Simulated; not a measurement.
# LaO3Mn, r2SCAN: a self-consistent calculation at fixed positions

Program: an electronic-structure code (development build), plane waves with its own PAW datasets. The cell is strained, with displaced atoms. It was generated, and needn't be a real material.

## Input

Lengths are in Å, energies in eV and positions fractional. Keys for the starting density, mixing and convergence are left out.

```yaml
crystal:
  lattice:
    - [3.91844, -0.046958, 0.109405]
    - [-0.046958, 3.828403, -0.022144]
    - [0.109405, -0.022144, 3.761326]
  atoms:
    - { symbol: La, position: [0.013859, 0.023279, 0.004288] }
    - { symbol: O, position: [0.507722, 0.503521, 0.987436] }
    - { symbol: O, position: [0.030857, 0.516737, 0.472547] }
    - { symbol: O, position: [0.491855, 0.013348, 0.537475] }
    - { symbol: Mn, position: [0.496241, 0.468438, 0.482628] }
kpoints:
  mp_grid: { grid: [5, 5, 5], shift: [0.5, 0.5, 0.5] }
magnetization:
  spin_polarized: true
scf:
  occupations: { method: fermi_dirac }
hamiltonian:
  pseudopotentials: { kind: paw }
  xc: r2scan
basis:
  ecutwfc: 500
```

## Result

- Free energy: -11880.6767 eV per cell, -2376.1353 eV per atom (its zero depends on the PAW datasets)
- Energy extrapolated to zero smearing: -11880.6661 eV per cell
- Valence electrons: 44
- k-points at the start of the run: 63
- Spin: collinear
- Total spin moment of the cell: about 3.9 μB

Electrons near each atom are the smooth valence density's integral over a sphere (radii in Å: La 1.40, O 0.95, Mn 1.40). The spheres may overlap, only waves up to 11 Å⁻¹ are summed, and the values aren't ionic charges. The spin moments are the program's own, from other spheres that don't overlap.

| Atom | Electrons | Spin moment, μB |
|---|---|---|
| La 1 | 8.14 | 0.02 |
| O 2 | 5.81 | 0.06 |
| O 3 | 5.79 | 0.06 |
| O 4 | 5.83 | 0.06 |
| Mn 5 | 16.04 | 3.01 |

Long-wave Fourier components of the smooth valence density, as the integral over the cell of the density times exp(-iG·r), in electrons:

| h k l | d, Å | Re | Im |
|---|---|---|---|
| 1 0 0 | 3.913 | -11.2 | -1.79 |
| 0 1 0 | 3.827 | -11.0 | -2.90 |
| 0 0 1 | 3.757 | -10.8 | -0.69 |
| 1 0 1 | 2.790 | 8.82 | 0.07 |
| 1 -1 0 | 2.769 | 8.83 | -1.82 |
| 1 1 0 | 2.704 | 8.54 | 2.45 |
| 0 1 -1 | 2.695 | 8.52 | -0.90 |
| 0 1 1 | 2.667 | 8.27 | 3.72 |
| 1 0 -1 | 2.636 | 8.55 | 2.19 |
| 1 -1 1 | 2.282 | 4.56 | 0.77 |
| 1 1 1 | 2.228 | 4.53 | -4.60 |
| 1 -1 -1 | 2.180 | 3.98 | 2.47 |
| 1 1 -1 | 2.162 | 3.48 | -2.66 |
| 2 0 0 | 1.956 | 17.2 | -0.98 |

This state isn't known to be the ground state.
